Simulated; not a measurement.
# BrNC7H4, r2SCAN: a self-consistent calculation at fixed positions

Program: an electronic-structure code (development build), plane waves with its own PAW datasets. The cell is strained, with displaced atoms. It was generated, and needn't be a real material.

## Input

Lengths are in Å, energies in eV and positions fractional. Keys for the starting density, mixing and convergence are left out.

```yaml
crystal:
  lattice:
    - [4.810644, 4.421528, -0.025635]
    - [4.702219, -4.301387, -0.009082]
    - [0.101801, 0.008959, -4.230381]
  atoms:
    - { symbol: Br, position: [0.082841, 0.117421, 0.592595] }
    - { symbol: "N", position: [0.432987, 0.440728, 0.759678] }
    - { symbol: C, position: [0.65548, 0.663768, 0.069851] }
    - { symbol: C, position: [0.595754, 0.863506, 0.150819] }
    - { symbol: C, position: [0.854114, 0.595843, 0.133339] }
    - { symbol: H, position: [0.443913, 0.91717, 0.068819] }
    - { symbol: H, position: [0.912801, 0.46237, 0.007962] }
    - { symbol: C, position: [0.722654, 0.990036, 0.318586] }
    - { symbol: C, position: [0.007123, 0.723512, 0.294184] }
    - { symbol: H, position: [0.640549, 0.157848, 0.358104] }
    - { symbol: H, position: [0.163496, 0.649655, 0.388111] }
    - { symbol: C, position: [0.910974, 0.927037, 0.377326] }
    - { symbol: C, position: [0.532242, 0.516276, 0.879487] }
kpoints:
  mp_grid: { grid: [3, 3, 4], shift: [0.0, 0.0, 0.0] }
magnetization:
  spin_polarized: false
scf:
  occupations: { method: fermi_dirac }
  lower_state_search: "off"
hamiltonian:
  pseudopotentials: { kind: paw }
  xc: r2scan
basis:
  ecutwfc: 500
```

## Result

- Free energy: -4997.9447 eV per cell, -384.4573 eV per atom (its zero depends on the PAW datasets)
- Energy extrapolated to zero smearing: -4997.9447 eV per cell
- Valence electrons: 44
- k-points at the start of the run: 19
- Spin: not polarised

Electrons near each atom are the smooth valence density's integral over a sphere (radii in Å: Br 1.40, N 1.02, C 1.06, H 0.66). The spheres may overlap, only waves up to 11 Å⁻¹ are summed, and the values aren't ionic charges.

| Atom | Electrons |
|---|---|
| Br 1 | 6.15 |
| N 2 | 5.75 |
| C 3 | 4.82 |
| C 4 | 4.74 |
| C 5 | 4.59 |
| H 6 | 0.88 |
| H 7 | 0.93 |
| C 8 | 4.79 |
| C 9 | 4.32 |
| H 10 | 0.77 |
| H 11 | 0.77 |
| C 12 | 4.59 |
| C 13 | 5.49 |

Long-wave Fourier components of the smooth valence density, as its integral over the cell times exp(-iG·r), in electrons:

| h k l | d, Å | Re | Im |
|---|---|---|---|
| 1 0 0 | 6.508 | 0.40 | 8.90 |
| 0 1 0 | 6.348 | 0.05 | 7.85 |
| 1 1 0 | 4.753 | -0.08 | 2.14 |
| 1 -1 0 | 4.360 | 13.1 | 1.27 |
| 0 0 1 | 4.230 | 1.31 | -6.47 |
| 1 0 1 | 3.582 | 0.86 | -1.30 |
| 0 1 1 | 3.546 | 1.10 | -2.00 |
| 1 0 -1 | 3.512 | -17.4 | 9.90 |
| 0 1 -1 | 3.495 | -18.4 | 11.8 |
| 2 0 0 | 3.254 | 7.20 | -2.25 |
| 1 1 1 | 3.204 | -0.53 | 3.10 |
| 0 2 0 | 3.174 | 6.73 | -2.06 |
| 1 1 -1 | 3.118 | -8.38 | -14.0 |
| 1 -1 1 | 3.042 | -0.30 | 4.86 |

This state isn't known to be the ground state.
